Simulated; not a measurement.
# Gd2Cr2Se8, PBE: a self-consistent calculation at fixed positions

Program: an electronic-structure code (development build), plane waves with its own PAW datasets. The cell is a known structure type with other elements put in, then strained and with its atoms displaced. It was generated, and needn't be a real material.

## Input

Lengths are in Å, energies in eV and positions fractional. Keys for the starting density, mixing and convergence are left out.

```yaml
crystal:
  lattice:
    - [-4.58743, 4.550672, 4.044499]
    - [4.492146, -4.515792, 3.896012]
    - [4.533859, 4.462222, -4.004709]
  atoms:
    - { symbol: Gd, position: [0.999702, 0.002545, 0.000968] }
    - { symbol: Gd, position: [0.763422, 0.264412, 0.511109] }
    - { symbol: Cr, position: [0.503981, 0.488775, 0.996653] }
    - { symbol: Cr, position: [0.264912, 0.766901, 0.512544] }
    - { symbol: Se, position: [0.531585, 0.329334, 0.187301] }
    - { symbol: Se, position: [0.080934, 0.386883, 0.304838] }
    - { symbol: Se, position: [0.154282, 0.347161, 0.823042] }
    - { symbol: Se, position: [0.086661, 0.771858, 0.687342] }
    - { symbol: Se, position: [0.241435, 0.911734, 0.320462] }
    - { symbol: Se, position: [0.657049, 0.48613, 0.810475] }
    - { symbol: Se, position: [0.58388, 0.886424, 0.683575] }
    - { symbol: Se, position: [0.656615, 0.836863, 0.180776] }
kpoints:
  mp_grid: { grid: [3, 3, 3], shift: [0.0, 0.0, 0.0] }
magnetization:
  spin_polarized: false
scf:
  occupations: { method: fermi_dirac }
  lower_state_search: "off"
hamiltonian:
  pseudopotentials: { kind: paw }
  xc: pbe
basis:
  ecutwfc: 420
```

## Result

- Free energy: -69166.1302 eV per cell, -5763.8442 eV per atom (its zero depends on the PAW datasets)
- Energy extrapolated to zero smearing: -69165.2081 eV per cell
- Valence electrons: 192
- k-points at the start of the run: 14
- Spin: not polarised

Electrons near each atom are the smooth valence density's integral over a sphere (radii in Å: Gd 1.40, Cr 1.40, Se 1.40). The spheres may overlap, only waves up to 11 Å⁻¹ are summed, and the values aren't ionic charges.

| Atom | Electrons |
|---|---|
| Gd 1 | 15.80 |
| Gd 2 | 15.78 |
| Cr 3 | 14.63 |
| Cr 4 | 14.69 |
| Se 5 | 15.16 |
| Se 6 | 15.04 |
| Se 7 | 15.15 |
| Se 8 | 15.14 |
| Se 9 | 15.26 |
| Se 10 | 15.25 |
| Se 11 | 15.34 |
| Se 12 | 15.16 |

Long-wave Fourier components of the smooth valence density, as its integral over the cell times exp(-iG·r), in electrons:

| h k l | d, Å | Re | Im |
|---|---|---|---|
| 1 -1 0 | 6.414 | -0.01 | 0.24 |
| 0 0 1 | 6.340 | 1.00 | 2.02 |
| 1 0 -1 | 6.032 | -3.37 | 4.09 |
| 1 0 0 | 5.983 | -5.72 | -3.60 |
| 0 1 -1 | 5.932 | 0.10 | -2.63 |
| 0 1 0 | 5.891 | -5.17 | 4.56 |
| 1 -1 -1 | 4.512 | 66.2 | 0.24 |
| 1 -1 1 | 4.506 | 66.1 | 2.04 |
| 1 1 -1 | 3.969 | -0.56 | 4.10 |
| 2 -1 -1 | 3.648 | -18.0 | -10.9 |
| 2 -1 0 | 3.635 | -15.3 | 22.0 |
| 1 0 -2 | 3.609 | -17.3 | -16.3 |
| 0 1 -2 | 3.586 | -15.3 | 14.2 |
| 1 -2 1 | 3.581 | -15.9 | -16.0 |

This state isn't known to be the ground state.
